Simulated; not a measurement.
# Ge2Rb2I6, r2SCAN: a self-consistent calculation at fixed positions

Program: an electronic-structure code (development build), plane waves with its own PAW datasets. The cell is strained, with displaced atoms. It was generated, and needn't be a real material.

## Input

Lengths are in Å, energies in eV and positions fractional. Keys for the starting density, mixing and convergence are left out.

```yaml
crystal:
  lattice:
    - [11.645789, 0.052521, 0.137833]
    - [0.026261, 5.711861, 0.208238]
    - [0.068917, 0.208238, 5.956695]
  atoms:
    - { symbol: Ge, position: [0.999129, 0.008339, 0.019105] }
    - { symbol: Ge, position: [0.505235, 0.053293, 0.00716] }
    - { symbol: Rb, position: [0.258452, 0.456645, 0.46759] }
    - { symbol: Rb, position: [0.757538, 0.505689, 0.483082] }
    - { symbol: I, position: [0.234192, 0.00372, 0.966231] }
    - { symbol: I, position: [0.749954, 0.008846, 0.974504] }
    - { symbol: I, position: [0.978317, 0.533739, 0.031234] }
    - { symbol: I, position: [0.497544, 0.530202, 0.000188] }
    - { symbol: I, position: [0.996846, 0.975, 0.499556] }
    - { symbol: I, position: [0.529532, 0.003857, 0.472908] }
kpoints:
  mp_grid: { grid: [2, 3, 3], shift: [0.5, 0.5, 0.5] }
magnetization:
  spin_polarized: false
scf:
  occupations: { method: fermi_dirac, width: 0.0381 }
  lower_state_search: "off"
hamiltonian:
  pseudopotentials: { kind: paw }
  xc: r2scan
basis:
  ecutwfc: 500
```

## Result

- Free energy: -60337.9176 eV per cell, -6033.7918 eV per atom (its zero depends on the PAW datasets)
- Energy extrapolated to zero smearing: -60337.9176 eV per cell
- Valence electrons: 148
- k-points at the start of the run: 9
- Spin: not polarised

Electrons near each atom are the smooth valence density's integral over a sphere (radii in Å: Ge 1.40, Rb 1.40, I 1.40). The spheres may overlap, only waves up to 11 Å⁻¹ are summed, and the values aren't ionic charges.

| Atom | Electrons |
|---|---|
| Ge 1 | 12.60 |
| Ge 2 | 12.55 |
| Rb 3 | 7.43 |
| Rb 4 | 7.44 |
| I 5 | 15.12 |
| I 6 | 15.11 |
| I 7 | 15.16 |
| I 8 | 15.15 |
| I 9 | 15.12 |
| I 10 | 15.12 |

Long-wave Fourier components of the smooth valence density, as the integral over the cell of the density times exp(-iG·r), in electrons:

| h k l | d, Å | Re | Im |
|---|---|---|---|
| 1 0 0 | 11.643 | 1.72 | 5.94 |
| 0 0 1 | 5.944 | 39.5 | -4.17 |
| 2 0 0 | 5.822 | 38.6 | -2.48 |
| 0 1 0 | 5.701 | 39.6 | 0.28 |
| 1 0 1 | 5.344 | 1.41 | -1.64 |
| 1 0 -1 | 5.245 | -0.45 | 0.30 |
| 1 1 0 | 5.136 | 0.56 | 7.57 |
| 1 -1 0 | 5.104 | 4.05 | -4.70 |
| 0 1 1 | 4.269 | 7.81 | 4.39 |
| 2 0 1 | 4.208 | 9.37 | -5.61 |
| 2 0 -1 | 4.112 | 8.17 | 12.7 |
| 2 1 0 | 4.089 | 6.19 | -7.21 |
| 2 -1 0 | 4.057 | 8.43 | -16.6 |
| 1 1 1 | 4.037 | 5.63 | 1.97 |

This state isn't known to be the ground state.
